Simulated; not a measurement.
# Sn2Zr6, PBE: a self-consistent calculation at fixed positions

Program: an electronic-structure code (development build), plane waves with its own PAW datasets. The cell is disordered. It was generated, and needn't be a real material.

## Input

Lengths are in Å, energies in eV and positions fractional. Keys for the starting density, mixing and convergence are left out.

```yaml
crystal:
  lattice:
    - [6.140301, -0.531234, -0.586752]
    - [0.855071, 6.505426, 0.888172]
    - [-1.356509, 0.781678, 4.723034]
  atoms:
    - { symbol: Sn, position: [0.53925, 0.360547, 0.499538] }
    - { symbol: Sn, position: [0.986453, 0.958946, 0.296651] }
    - { symbol: Zr, position: [0.869038, 0.019942, 0.719409] }
    - { symbol: Zr, position: [0.423959, 0.552641, 0.855858] }
    - { symbol: Zr, position: [0.26878, 0.180172, 0.084421] }
    - { symbol: Zr, position: [0.404986, 0.991863, 0.714494] }
    - { symbol: Zr, position: [0.045935, 0.39975, 0.382197] }
    - { symbol: Zr, position: [0.630115, 0.751692, 0.349033] }
kpoints:
  mp_grid: { grid: [3, 3, 4], shift: [0.0, 0.5, 0.5] }
magnetization:
  spin_polarized: false
scf:
  occupations: { method: fermi_dirac }
  lower_state_search: "off"
hamiltonian:
  pseudopotentials: { kind: paw }
  xc: pbe
basis:
  ecutwfc: 420
```

## Result

- Free energy: -37145.9162 eV per cell, -4643.2395 eV per atom (its zero depends on the PAW datasets)
- Energy extrapolated to zero smearing: -37145.7580 eV per cell
- Valence electrons: 100
- k-points at the start of the run: 18
- Spin: not polarised

Electrons near each atom are the smooth valence density's integral over a sphere (radii in Å: Sn 1.40, Zr 1.40). The spheres may overlap, only waves up to 11 Å⁻¹ are summed, and the values aren't ionic charges.

| Atom | Electrons |
|---|---|
| Sn 1 | 12.87 |
| Sn 2 | 12.85 |
| Zr 3 | 10.46 |
| Zr 4 | 10.27 |
| Zr 5 | 10.50 |
| Zr 6 | 10.51 |
| Zr 7 | 10.05 |
| Zr 8 | 10.27 |

Long-wave Fourier components of the smooth valence density, as its integral over the cell times exp(-iG·r), in electrons:

| h k l | d, Å | Re | Im |
|---|---|---|---|
| 0 1 0 | 6.356 | 10.9 | -8.73 |
| 1 0 0 | 5.688 | -8.23 | -4.25 |
| 1 1 0 | 4.561 | 4.49 | 0.13 |
| 1 0 -1 | 4.447 | -1.95 | 2.91 |
| 0 0 1 | 4.433 | -15.9 | -3.77 |
| 0 1 1 | 4.230 | 4.14 | 4.21 |
| 1 -1 -1 | 3.980 | 4.58 | 13.6 |
| 1 -1 0 | 3.977 | 25.2 | 4.68 |
| 1 1 -1 | 3.381 | 1.04 | -11.5 |
| 0 1 -1 | 3.237 | 2.11 | -0.17 |
| 0 2 0 | 3.178 | 15.0 | 9.09 |
| 0 2 1 | 3.010 | 7.87 | -5.70 |
| 1 1 1 | 3.009 | -7.01 | 4.28 |
| 2 0 -1 | 2.987 | 3.75 | 14.4 |

This state isn't known to be the ground state.
